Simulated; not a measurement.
# Mo2C, r2SCAN: a self-consistent calculation at fixed positions

Program: an electronic-structure code (development build), plane waves with its own PAW datasets. The system is an isolated atom, molecule or cluster in a periodic box.

## Input

Lengths are in Å, energies in eV and positions fractional. Keys for the starting density, mixing and convergence are left out.

```yaml
crystal:
  lattice:
    - [12.479023, 0.0, 0.0]
    - [0.0, 10.623644, 0.0]
    - [0.0, 0.0, 11.45961]
  atoms:
    - { symbol: Mo, position: [0.624376106, 0.441225174, 0.59096172] }
    - { symbol: C, position: [0.501633613, 0.506207754, 0.498718052] }
    - { symbol: Mo, position: [0.375623894, 0.558774826, 0.40903828] }
kpoints:
  mp_grid: { grid: [1, 1, 1], shift: [0.0, 0.0, 0.0] }
magnetization:
  spin_polarized: false
scf:
  occupations: { method: fermi_dirac, width: 0.0427 }
  lower_state_search: "off"
hamiltonian:
  pseudopotentials: { kind: paw }
  xc: r2scan
basis:
  ecutwfc: 500
```

## Result

- Free energy: -10169.6475 eV per cell, -3389.8825 eV per atom (its zero depends on the PAW datasets)
- Energy extrapolated to zero smearing: -10169.5998 eV per cell
- Valence electrons: 32
- k-points at the start of the run: 1
- Spin: not polarised

Electrons near each atom are the smooth valence density's integral over a sphere (radii in Å: Mo 1.40, C 1.06). The spheres may overlap, only waves up to 11 Å⁻¹ are summed, and the values aren't ionic charges.

| Atom | Electrons |
|---|---|
| Mo 1 | 12.42 |
| C 2 | 3.68 |
| Mo 3 | 12.45 |

Long-wave Fourier components of the smooth valence density, as its integral over the cell times exp(-iG·r), in electrons:

| h k l | d, Å | Re | Im |
|---|---|---|---|
| 1 0 0 | 12.479 | -23.2 | 0.05 |
| 0 0 1 | 11.460 | -26.4 | -0.03 |
| 0 1 0 | 10.624 | -28.5 | 0.15 |
| 1 0 1 | 8.441 | 9.85 | -0.02 |
| 1 0 -1 | 8.441 | 28.6 | -0.08 |
| 1 1 0 | 8.089 | 26.9 | -0.19 |
| 1 -1 0 | 8.089 | 14.5 | 0.12 |
| 0 1 1 | 7.791 | 28.3 | -0.11 |
| 0 1 -1 | 7.791 | 18.8 | -0.19 |
| 1 1 1 | 6.609 | -17.3 | 0.17 |
| 1 1 -1 | 6.609 | -27.3 | 0.22 |
| 1 -1 1 | 6.609 | -0.58 | -0.15 |
| 1 -1 -1 | 6.609 | -23.9 | -0.07 |
| 2 0 0 | 6.239 | 4.27 | -0.08 |

This state isn't known to be the ground state.
